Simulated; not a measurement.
# Ba2Ni4Ge4Au2F10Cu2, a composed functional: a self-consistent calculation at fixed positions

Program: an electronic-structure code (development build), plane waves with its own PAW datasets. The cell is a stack of two films. It was generated, and needn't be a real material.

## Input

Lengths are in Å, energies in eV and positions fractional. Keys for the starting density, mixing and convergence are left out.

```yaml
crystal:
  lattice:
    - [6.71056, -0.048559, -0.00529]
    - [1.074346, -3.877867, -0.014574]
    - [-0.012334, 0.056912, 15.571844]
  atoms:
    - { symbol: Ba, position: [0.356334, 0.273945, 0.127147] }
    - { symbol: Ba, position: [0.609075, 0.151978, 0.365358] }
    - { symbol: Ni, position: [0.789369, 0.543363, 0.069671] }
    - { symbol: Ni, position: [0.061344, 0.367223, 0.293566] }
    - { symbol: Ni, position: [0.98443, 0.93885, 0.179465] }
    - { symbol: Ni, position: [0.162325, 0.864116, 0.430316] }
    - { symbol: Ge, position: [0.76605, 0.542325, 0.198732] }
    - { symbol: Ge, position: [0.989965, 0.402895, 0.461036] }
    - { symbol: Ge, position: [0.937846, 0.918424, 0.044598] }
    - { symbol: Ge, position: [0.19793, 0.843198, 0.294248] }
    - { symbol: Au, position: [0.121437, 0.744872, 0.596503] }
    - { symbol: Au, position: [0.558246, 0.183721, 0.842357] }
    - { symbol: F, position: [0.329749, 0.293606, 0.625263] }
    - { symbol: F, position: [0.770754, 0.808064, 0.846323] }
    - { symbol: F, position: [0.971773, 0.125775, 0.55191] }
    - { symbol: F, position: [0.365609, 0.599059, 0.796834] }
    - { symbol: F, position: [0.642217, 0.725048, 0.578464] }
    - { symbol: F, position: [0.062128, 0.15348, 0.821146] }
    - { symbol: F, position: [0.02991, 0.673814, 0.694327] }
    - { symbol: F, position: [0.443512, 0.14223, 0.940962] }
    - { symbol: F, position: [0.698466, 0.262536, 0.718378] }
    - { symbol: F, position: [0.108736, 0.606841, 0.940043] }
    - { symbol: Cu, position: [0.653228, 0.245816, 0.590598] }
    - { symbol: Cu, position: [0.054374, 0.6658, 0.818813] }
kpoints:
  mp_grid: { grid: [3, 5, 2], shift: [0.0, 0.5, 0.0] }
magnetization:
  spin_polarized: false
scf:
  occupations: { method: fermi_dirac, width: 0.0215 }
  lower_state_search: "off"
hamiltonian:
  pseudopotentials: { kind: paw }
  xc:
    exchange: { pbe: { weight: 1.0, kappa: 0.604, mu: 0.1913 } }
    correlation: pbe
basis:
  ecutwfc: 420
```

## Result

- Free energy: -99699.6742 eV per cell, -4154.1531 eV per atom (its zero depends on the PAW datasets)
- Energy extrapolated to zero smearing: -99699.6619 eV per cell
- Valence electrons: 294
- k-points at the start of the run: 16
- Spin: not polarised

Electrons near each atom are the smooth valence density's integral over a sphere (radii in Å: Ba 1.40, Ni 1.38, Ge 1.40, Au 1.40, F 0.96, Cu 1.40). The spheres may overlap, only waves up to 11 Å⁻¹ are summed, and the values aren't ionic charges.

| Atom | Electrons |
|---|---|
| Ba 1 | 7.35 |
| Ba 2 | 7.36 |
| Ni 3 | 18.11 |
| Ni 4 | 17.99 |
| Ni 5 | 17.99 |
| Ni 6 | 17.91 |
| Ge 7 | 13.41 |
| Ge 8 | 13.33 |
| Ge 9 | 13.32 |
| Ge 10 | 13.67 |
| Au 11 | 19.13 |
| Au 12 | 18.74 |
| F 13 | 6.65 |
| F 14 | 6.86 |
| F 15 | 6.98 |
| F 16 | 6.69 |
| F 17 | 6.65 |
| F 18 | 6.66 |
| F 19 | 6.95 |
| F 20 | 6.82 |
| F 21 | 6.63 |
| F 22 | 6.65 |
| Cu 23 | 18.50 |
| Cu 24 | 19.03 |

Long-wave Fourier components of the smooth valence density, as its integral over the cell times exp(-iG·r), in electrons:

| h k l | d, Å | Re | Im |
|---|---|---|---|
| 0 0 1 | 15.572 | -8.85 | 5.24 |
| 0 0 2 | 7.786 | -13.7 | -8.11 |
| 1 0 0 | 6.454 | 72.5 | 3.46 |
| 1 0 1 | 5.963 | -9.30 | -7.51 |
| 1 0 -1 | 5.961 | -3.24 | 56.9 |
| 0 0 3 | 5.191 | -33.2 | 19.0 |
| 1 0 2 | 4.970 | 33.9 | 8.71 |
| 1 0 -2 | 4.968 | -43.6 | 12.8 |
| 1 0 3 | 4.046 | -5.14 | -26.1 |
| 1 0 -3 | 4.044 | -17.0 | -0.03 |
| 0 0 4 | 3.893 | -29.7 | -51.0 |
| 0 1 0 | 3.870 | -6.93 | 9.54 |
| 1 1 0 | 3.811 | 23.3 | 41.3 |
| 0 1 -1 | 3.762 | -8.88 | 16.6 |

This state isn't known to be the ground state.
